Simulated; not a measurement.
# B3NaBa4N6F, a composed functional: a self-consistent calculation at fixed positions

Program: an electronic-structure code (development build), plane waves with its own PAW datasets. The cell is a crystal's, with a point defect. It was generated, and needn't be a real material.

## Input

Lengths are in Å, energies in eV and positions fractional. Keys for the starting density, mixing and convergence are left out.

```yaml
crystal:
  lattice:
    - [-4.039277, 3.968637, 3.972712]
    - [3.966086, -4.014095, 3.944979]
    - [4.122155, 4.096973, -4.01817]
  atoms:
    - { symbol: B, position: [0.996142, 0.500124, 0.501153] }
    - { symbol: B, position: [0.505571, 0.999019, 0.506549] }
    - { symbol: B, position: [0.498302, 0.495986, 0.998239] }
    - { symbol: Na, position: [0.995709, 0.998764, 0.994679] }
    - { symbol: Ba, position: [0.498457, 0.501073, 0.500312] }
    - { symbol: Ba, position: [0.501928, 0.004201, 0.997538] }
    - { symbol: Ba, position: [0.999801, 0.997156, 0.49566] }
    - { symbol: Ba, position: [0.000884, 0.496561, 0.998249] }
    - { symbol: "N", position: [0.000289, 0.332936, 0.329886] }
    - { symbol: "N", position: [0.330341, 0.000568, 0.327167] }
    - { symbol: "N", position: [0.999978, 0.668905, 0.668861] }
    - { symbol: "N", position: [0.664342, 0.999358, 0.666913] }
    - { symbol: "N", position: [0.328696, 0.336369, 0.996253] }
    - { symbol: "N", position: [0.673057, 0.66686, 0.999964] }
    - { symbol: F, position: [0.238812, 0.775321, 0.529744] }
kpoints:
  mp_grid: { grid: [3, 3, 3], shift: [0.5, 0.0, 0.0] }
magnetization:
  spin_polarized: false
scf:
  occupations: { method: fermi_dirac }
  lower_state_search: "off"
hamiltonian:
  pseudopotentials: { kind: paw }
  xc: { exchange: { rpw86: 0.54, b88: 0.46 }, correlation: pbe }
basis:
  ecutwfc: 420
```

## Result

- Free energy: -29074.2732 eV per cell, -1938.2849 eV per atom (its zero depends on the PAW datasets)
- Energy extrapolated to zero smearing: -29074.1645 eV per cell
- Valence electrons: 95
- k-points at the start of the run: 14
- Spin: not polarised

Electrons near each atom are the smooth valence density's integral over a sphere (radii in Å: B 1.15, Na 1.40, Ba 1.40, N 1.02, F 0.96). The spheres may overlap, only waves up to 11 Å⁻¹ are summed, and the values aren't ionic charges.

| Atom | Electrons |
|---|---|
| B 1 | 4.26 |
| B 2 | 4.31 |
| B 3 | 4.51 |
| Na 4 | 8.29 |
| Ba 5 | 7.37 |
| Ba 6 | 7.38 |
| Ba 7 | 7.38 |
| Ba 8 | 7.38 |
| N 9 | 4.99 |
| N 10 | 4.92 |
| N 11 | 5.02 |
| N 12 | 5.13 |
| N 13 | 5.10 |
| N 14 | 5.02 |
| F 15 | 6.73 |

Long-wave Fourier components of the smooth valence density, as its integral over the cell times exp(-iG·r), in electrons:

| h k l | d, Å | Re | Im |
|---|---|---|---|
| 0 0 1 | 5.769 | -0.39 | 1.64 |
| 1 0 -1 | 5.709 | 4.43 | 6.73 |
| 0 1 -1 | 5.681 | 5.93 | -7.15 |
| 1 -1 0 | 5.653 | -0.52 | -1.30 |
| 1 0 0 | 5.618 | 6.52 | -6.31 |
| 0 1 0 | 5.606 | 6.84 | 6.42 |
| 1 -1 -1 | 4.043 | 9.95 | 2.63 |
| 1 -1 1 | 4.032 | 10.4 | 0.37 |
| 1 1 -1 | 3.958 | -1.66 | -0.17 |
| 1 0 -2 | 3.337 | -3.65 | -5.56 |
| 0 1 -2 | 3.329 | -7.76 | 5.36 |
| 1 1 -2 | 3.296 | -0.02 | 1.75 |
| 0 1 1 | 3.284 | -8.11 | -5.55 |
| 1 0 1 | 3.283 | -5.16 | 5.64 |

This state isn't known to be the ground state.
